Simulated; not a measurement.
# Mo4S8Ga, PBE: a self-consistent calculation at fixed positions

Program: an electronic-structure code (development build), plane waves with its own PAW datasets. The cell is strained, with displaced atoms. It was generated, and needn't be a real material.

## Input

Lengths are in Å, energies in eV and positions fractional. Keys for the starting density, mixing and convergence are left out.

```yaml
crystal:
  lattice:
    - [0.053923, 4.899882, 4.815103]
    - [4.978937, -0.027329, 4.896355]
    - [4.947815, 4.950011, 0.003794]
  atoms:
    - { symbol: Mo, position: [0.401592, 0.384162, 0.403283] }
    - { symbol: Mo, position: [0.787474, 0.401214, 0.412306] }
    - { symbol: Mo, position: [0.401513, 0.389451, 0.805522] }
    - { symbol: Mo, position: [0.386953, 0.809493, 0.397089] }
    - { symbol: S, position: [0.656409, 0.617285, 0.627521] }
    - { symbol: S, position: [0.095142, 0.629128, 0.647769] }
    - { symbol: S, position: [0.640559, 0.639582, 0.087832] }
    - { symbol: S, position: [0.621349, 0.105069, 0.633715] }
    - { symbol: S, position: [0.149468, 0.128692, 0.123176] }
    - { symbol: S, position: [0.606646, 0.111725, 0.148665] }
    - { symbol: S, position: [0.141689, 0.124224, 0.590216] }
    - { symbol: S, position: [0.135099, 0.590556, 0.142736] }
    - { symbol: Ga, position: [0.005467, 0.989501, 0.011262] }
kpoints:
  mp_grid: { grid: [3, 3, 3], shift: [0.5, 0.0, 0.5] }
magnetization:
  spin_polarized: false
scf:
  occupations: { method: fermi_dirac }
  lower_state_search: "off"
hamiltonian:
  pseudopotentials: { kind: paw }
  xc: pbe
basis:
  ecutwfc: 420
```

## Result

- Free energy: -30833.1703 eV per cell, -2371.7823 eV per atom (its zero depends on the PAW datasets)
- Energy extrapolated to zero smearing: -30833.0651 eV per cell
- Valence electrons: 117
- k-points at the start of the run: 14
- Spin: not polarised

Electrons near each atom are the smooth valence density's integral over a sphere (radii in Å: Mo 1.40, S 1.32, Ga 1.40). The spheres may overlap, only waves up to 11 Å⁻¹ are summed, and the values aren't ionic charges.

| Atom | Electrons |
|---|---|
| Mo 1 | 12.85 |
| Mo 2 | 13.00 |
| Mo 3 | 12.93 |
| Mo 4 | 12.81 |
| S 5 | 5.57 |
| S 6 | 5.54 |
| S 7 | 5.43 |
| S 8 | 5.72 |
| S 9 | 5.44 |
| S 10 | 5.43 |
| S 11 | 5.40 |
| S 12 | 5.39 |
| Ga 13 | 12.34 |

Long-wave Fourier components of the smooth valence density, as the integral over the cell of the density times exp(-iG·r), in electrons:

| h k l | d, Å | Re | Im |
|---|---|---|---|
| 0 1 0 | 5.723 | -11.3 | -10.2 |
| 1 1 1 | 5.680 | -13.0 | 8.83 |
| 0 0 1 | 5.674 | -13.5 | -9.58 |
| 1 0 0 | 5.597 | -13.5 | -9.95 |
| 1 0 1 | 4.938 | 19.8 | -0.98 |
| 0 1 1 | 4.936 | 21.3 | -0.25 |
| 1 1 0 | 4.853 | 18.4 | 1.11 |
| 1 1 2 | 3.499 | 13.1 | -3.29 |
| 1 2 1 | 3.491 | 12.4 | -0.09 |
| 0 1 -1 | 3.489 | 12.4 | 4.17 |
| 1 -1 0 | 3.483 | 12.8 | -5.43 |
| 2 1 1 | 3.434 | 13.4 | 0.68 |
| 1 0 -1 | 3.431 | 14.3 | -0.72 |
| 1 -1 1 | 2.987 | 16.4 | 11.5 |

This state isn't known to be the ground state.
